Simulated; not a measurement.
# N3CH3, PBE: a self-consistent calculation at fixed positions

Program: an electronic-structure code (development build), plane waves with its own PAW datasets. The system is an isolated atom, molecule or cluster in a periodic box.

## Input

Lengths are in Å, energies in eV and positions fractional. Keys for the starting density, mixing and convergence are left out.

```yaml
crystal:
  lattice:
    - [12.481305, 0.0, 0.0]
    - [0.0, 10.733049, 0.0]
    - [0.0, 0.0, 11.590285]
  atoms:
    - { symbol: "N", position: [0.471844931, 0.529196133, 0.40235746] }
    - { symbol: C, position: [0.570538578, 0.560076899, 0.446212173] }
    - { symbol: "N", position: [0.58055553, 0.566307364, 0.554816208] }
    - { symbol: "N", position: [0.428072944, 0.430778215, 0.41898875] }
    - { symbol: H, position: [0.640314993, 0.581727595, 0.38860873] }
    - { symbol: H, position: [0.534046047, 0.541787784, 0.612663695] }
    - { symbol: H, position: [0.359685007, 0.418272405, 0.387336305] }
kpoints:
  mp_grid: { grid: [1, 1, 1], shift: [0.0, 0.0, 0.0] }
magnetization:
  spin_polarized: false
scf:
  occupations: { method: cold, width: 0.0318 }
  lower_state_search: "off"
hamiltonian:
  pseudopotentials: { kind: paw }
  xc: pbe
basis:
  ecutwfc: 420
```

## Result

- Free energy: -1447.4253 eV per cell, -206.7750 eV per atom (its zero depends on the PAW datasets)
- Energy extrapolated to zero smearing: -1447.4253 eV per cell
- Valence electrons: 22
- k-points at the start of the run: 1
- Spin: not polarised

Electrons near each atom are the smooth valence density's integral over a sphere (radii in Å: N 1.02, C 1.06, H 0.66). The spheres may overlap, only waves up to 11 Å⁻¹ are summed, and the values aren't ionic charges.

| Atom | Electrons |
|---|---|
| N 1 | 5.73 |
| C 2 | 5.05 |
| N 3 | 5.50 |
| N 4 | 5.69 |
| H 5 | 0.83 |
| H 6 | 1.14 |
| H 7 | 1.13 |

Long-wave Fourier components of the smooth valence density, as its integral over the cell times exp(-iG·r), in electrons:

| h k l | d, Å | Re | Im |
|---|---|---|---|
| 1 0 0 | 12.481 | -19.2 | 1.36 |
| 0 0 1 | 11.590 | -18.7 | -5.29 |
| 0 1 0 | 10.733 | -19.6 | 2.51 |
| 1 0 1 | 8.493 | 14.3 | 3.20 |
| 1 0 -1 | 8.493 | 18.2 | -6.08 |
| 1 1 0 | 8.138 | 14.2 | -3.36 |
| 1 -1 0 | 8.138 | 20.1 | 1.02 |
| 0 1 1 | 7.875 | 15.8 | 2.53 |
| 0 1 -1 | 7.875 | 17.5 | -7.00 |
| 1 1 1 | 6.660 | -9.56 | -0.52 |
| 1 1 -1 | 6.660 | -14.4 | 6.90 |
| 1 -1 1 | 6.660 | -16.0 | -5.38 |
| 1 -1 -1 | 6.660 | -18.2 | 4.00 |
| 2 0 0 | 6.241 | 12.2 | -1.86 |

This state isn't known to be the ground state.
